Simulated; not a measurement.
# Mo6S8Sn, a composed functional: a self-consistent calculation at fixed positions

Program: an electronic-structure code (development build), plane waves with its own PAW datasets. The cell is disordered. It was generated, and needn't be a real material.

## Input

Lengths are in Å, energies in eV and positions fractional. Keys for the starting density, mixing and convergence are left out.

```yaml
crystal:
  lattice:
    - [6.119728, 1.553425, -0.890095]
    - [-0.079209, 7.878277, -1.176743]
    - [-0.449916, 0.759484, 5.947959]
  atoms:
    - { symbol: Mo, position: [0.377348, 0.00978, 0.871877] }
    - { symbol: Mo, position: [0.265242, 0.395692, 0.752596] }
    - { symbol: Mo, position: [0.698435, 0.244846, 0.072116] }
    - { symbol: Mo, position: [0.220037, 0.268901, 0.221959] }
    - { symbol: Mo, position: [0.839441, 0.504084, 0.408298] }
    - { symbol: Mo, position: [0.650235, 0.036234, 0.471011] }
    - { symbol: S, position: [0.020343, 0.770789, 0.57371] }
    - { symbol: S, position: [0.009181, 0.174636, 0.577457] }
    - { symbol: S, position: [0.955507, 0.988924, 0.860025] }
    - { symbol: S, position: [0.255919, 0.593695, 0.34181] }
    - { symbol: S, position: [0.199303, 0.706783, 0.961292] }
    - { symbol: S, position: [0.457148, 0.79456, 0.254219] }
    - { symbol: Sn, position: [0.802089, 0.768699, 0.060547] }
    - { symbol: S, position: [0.588271, 0.735017, 0.65271] }
    - { symbol: S, position: [0.036066, 0.96932, 0.278562] }
kpoints:
  mp_grid: { grid: [3, 3, 3], shift: [0.0, 0.5, 0.5] }
magnetization:
  spin_polarized: false
scf:
  occupations: { method: fermi_dirac, width: 0.0458 }
  lower_state_search: "off"
hamiltonian:
  pseudopotentials: { kind: paw }
  xc: { exchange: { pbe: 0.66, rpw86: 0.34 }, correlation: lda }
basis:
  ecutwfc: 420
```

## Result

- Free energy: -43568.5737 eV per cell, -2904.5716 eV per atom (its zero depends on the PAW datasets)
- Energy extrapolated to zero smearing: -43568.5143 eV per cell
- Valence electrons: 146
- k-points at the start of the run: 14
- Spin: not polarised

Electrons near each atom are the smooth valence density's integral over a sphere (radii in Å: Mo 1.40, S 1.32, Sn 1.40). The spheres may overlap, only waves up to 11 Å⁻¹ are summed, and the values aren't ionic charges.

| Atom | Electrons |
|---|---|
| Mo 1 | 12.34 |
| Mo 2 | 12.24 |
| Mo 3 | 12.24 |
| Mo 4 | 12.24 |
| Mo 5 | 12.32 |
| Mo 6 | 12.32 |
| S 7 | 5.44 |
| S 8 | 5.39 |
| S 9 | 5.56 |
| S 10 | 5.36 |
| S 11 | 5.49 |
| S 12 | 5.47 |
| Sn 13 | 12.37 |
| S 14 | 5.38 |
| S 15 | 5.45 |

Long-wave Fourier components of the smooth valence density, as the integral over the cell of the density times exp(-iG·r), in electrons:

| h k l | d, Å | Re | Im |
|---|---|---|---|
| 0 1 0 | 7.706 | 11.3 | -3.45 |
| 1 0 0 | 6.070 | 3.48 | 1.55 |
| 0 0 1 | 5.914 | 3.42 | -9.84 |
| 1 1 0 | 5.489 | -20.3 | 10.7 |
| 0 1 1 | 4.752 | 5.58 | 5.12 |
| 1 0 -1 | 4.677 | -18.9 | -0.05 |
| 0 1 -1 | 4.634 | 10.4 | -5.47 |
| 1 1 -1 | 4.348 | 7.90 | 4.20 |
| 1 -1 0 | 4.273 | 1.04 | 4.18 |
| 1 0 1 | 3.900 | 7.56 | -10.6 |
| 0 2 0 | 3.853 | -5.40 | 3.06 |
| 1 1 1 | 3.762 | -0.82 | 3.32 |
| 1 -1 -1 | 3.721 | 8.33 | -12.0 |
| 1 2 0 | 3.704 | 5.96 | 0.06 |

This state isn't known to be the ground state.
